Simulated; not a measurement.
# F6Te2Ga2K2, PBEsol: a self-consistent calculation at fixed positions

Program: an electronic-structure code (development build), plane waves with its own PAW datasets. The cell is a known structure type with other elements put in, at an estimated volume, with no exact symmetry. It was generated, and needn't be a real material.

## Input

Lengths are in Å, energies in eV and positions fractional. Keys for the starting density, mixing and convergence are left out.

```yaml
crystal:
  lattice:
    - [5.22012177, -0.00874138, 0.00626072]
    - [-0.01194481, 7.07804482, -0.02515298]
    - [-2.2712174, -0.02399074, 7.77481826]
  atoms:
    - { symbol: F, position: [0.423891, 0.010062, 0.38942] }
    - { symbol: F, position: [0.559936, 0.539903, 0.639721] }
    - { symbol: Te, position: [0.075587, 0.083183, 0.170814] }
    - { symbol: Te, position: [0.904412, 0.595098, 0.830054] }
    - { symbol: F, position: [0.993458, 0.814795, 0.200154] }
    - { symbol: F, position: [0.91034, 0.288768, 0.796286] }
    - { symbol: Ga, position: [0.972707, 0.182057, 0.374713] }
    - { symbol: Ga, position: [0.066076, 0.670154, 0.616182] }
    - { symbol: K, position: [0.593538, 0.615485, 0.30023] }
    - { symbol: K, position: [0.396884, 0.07245, 0.730734] }
    - { symbol: F, position: [0.668336, 0.206342, 0.052821] }
    - { symbol: F, position: [0.336295, 0.694009, 0.940452] }
kpoints:
  mp_grid: { grid: [4, 3, 3], shift: [0.5, 0.0, 0.5] }
magnetization:
  spin_polarized: false
scf:
  occupations: { method: gaussian, width: 0.031 }
  lower_state_search: "off"
hamiltonian:
  pseudopotentials: { kind: paw }
  xc: pbesol
basis:
  ecutwfc: 420
```

## Result

- Free energy: -29118.4141 eV per cell, -2426.5345 eV per atom (its zero depends on the PAW datasets)
- Energy extrapolated to zero smearing: -29118.4102 eV per cell
- Valence electrons: 118
- k-points at the start of the run: 18
- Spin: not polarised

Electrons near each atom are the smooth valence density's integral over a sphere (radii in Å: F 0.96, Te 1.40, Ga 1.40, K 1.40). The spheres may overlap, only waves up to 11 Å⁻¹ are summed, and the values aren't ionic charges.

| Atom | Electrons |
|---|---|
| F 1 | 6.62 |
| F 2 | 6.66 |
| Te 3 | 14.51 |
| Te 4 | 14.22 |
| F 5 | 6.69 |
| F 6 | 6.62 |
| Ga 7 | 12.48 |
| Ga 8 | 12.09 |
| K 9 | 7.81 |
| K 10 | 7.80 |
| F 11 | 6.61 |
| F 12 | 6.61 |

Long-wave Fourier components of the smooth valence density, as its integral over the cell times exp(-iG·r), in electrons:

| h k l | d, Å | Re | Im |
|---|---|---|---|
| 0 0 1 | 7.777 | 0.07 | 1.05 |
| 0 1 0 | 7.078 | 1.70 | 2.90 |
| 0 1 -1 | 5.253 | 13.0 | 27.4 |
| 0 1 1 | 5.216 | -11.5 | -30.8 |
| 1 0 0 | 5.012 | 25.3 | 1.70 |
| 1 0 -1 | 4.879 | 5.27 | 7.65 |
| 1 -1 0 | 4.101 | -5.85 | -13.0 |
| 1 1 0 | 4.080 | 9.02 | -18.2 |
| 1 -1 -1 | 4.018 | -17.7 | 26.4 |
| 1 1 -1 | 4.016 | 18.0 | 22.7 |
| 0 0 2 | 3.889 | -22.2 | 2.54 |
| 1 0 1 | 3.762 | 0.42 | 0.34 |
| 1 0 -2 | 3.597 | -6.40 | -1.38 |
| 0 2 0 | 3.539 | -6.46 | -48.3 |

This state isn't known to be the ground state.
